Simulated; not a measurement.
# Cm4Si8, PBE: a self-consistent calculation at fixed positions

Program: an electronic-structure code (development build), plane waves with its own PAW datasets. The cell is strained, with displaced atoms. It was generated, and needn't be a real material.

## Input

Lengths are in Å, energies in eV and positions fractional. Keys for the starting density, mixing and convergence are left out.

```yaml
crystal:
  lattice:
    - [-1.933649, 1.962452, 6.715397]
    - [3.891827, -0.005313, 0.00862]
    - [-0.010625, 7.835431, 0.001083]
  atoms:
    - { symbol: Cm, position: [0.001083, 0.997718, 0.014673] }
    - { symbol: Cm, position: [0.007518, 0.990549, 0.495318] }
    - { symbol: Cm, position: [0.502541, 0.244922, 0.612885] }
    - { symbol: Cm, position: [0.499939, 0.250796, 0.129349] }
    - { symbol: Si, position: [0.825619, 0.39677, 0.302316] }
    - { symbol: Si, position: [0.819614, 0.408952, 0.79915] }
    - { symbol: Si, position: [0.329157, 0.675141, 0.92389] }
    - { symbol: Si, position: [0.329054, 0.659561, 0.425565] }
    - { symbol: Si, position: [0.65874, 0.830994, 0.826609] }
    - { symbol: Si, position: [0.650268, 0.824488, 0.344055] }
    - { symbol: Si, position: [0.169028, 0.562041, 0.208273] }
    - { symbol: Si, position: [0.151394, 0.577367, 0.719966] }
kpoints:
  mp_grid: { grid: [3, 5, 3], shift: [0.0, 0.0, 0.5] }
magnetization:
  spin_polarized: false
scf:
  occupations: { method: fermi_dirac }
  lower_state_search: "off"
hamiltonian:
  pseudopotentials: { kind: paw }
  xc: pbe
basis:
  ecutwfc: 420
```

## Result

- Free energy: -69854.2825 eV per cell, -5821.1902 eV per atom (its zero depends on the PAW datasets)
- Energy extrapolated to zero smearing: -69853.2550 eV per cell
- Valence electrons: 104
- k-points at the start of the run: 23
- Spin: not polarised

Electrons near each atom are the smooth valence density's integral over a sphere (radii in Å: Cm 1.40, Si 1.40). The spheres may overlap, only waves up to 11 Å⁻¹ are summed, and the values aren't ionic charges.

| Atom | Electrons |
|---|---|
| Cm 1 | 15.62 |
| Cm 2 | 15.63 |
| Cm 3 | 15.67 |
| Cm 4 | 15.63 |
| Si 5 | 3.90 |
| Si 6 | 3.91 |
| Si 7 | 3.93 |
| Si 8 | 3.98 |
| Si 9 | 3.92 |
| Si 10 | 4.01 |
| Si 11 | 3.94 |
| Si 12 | 3.84 |

Long-wave Fourier components of the smooth valence density, as its integral over the cell times exp(-iG·r), in electrons:

| h k l | d, Å | Re | Im |
|---|---|---|---|
| 0 0 1 | 7.522 | -1.37 | -2.89 |
| 1 0 0 | 6.719 | -0.45 | -0.61 |
| 1 0 1 | 5.899 | 0.70 | -0.49 |
| 1 0 -1 | 4.432 | 1.57 | 0.47 |
| 1 0 2 | 3.761 | 16.0 | 15.1 |
| 0 0 2 | 3.761 | 18.8 | -18.2 |
| 0 1 0 | 3.743 | 17.5 | -16.9 |
| 1 -1 0 | 3.734 | 16.5 | -18.5 |
| 1 -1 1 | 3.459 | -0.21 | -0.26 |
| 0 1 1 | 3.455 | -1.50 | -0.70 |
| 2 0 1 | 3.448 | -0.51 | -0.93 |
| 2 0 0 | 3.360 | 37.1 | -2.14 |
| 0 1 -1 | 3.256 | 0.70 | 1.17 |
| 1 -1 -1 | 3.241 | 0.79 | 3.26 |

This state isn't known to be the ground state.
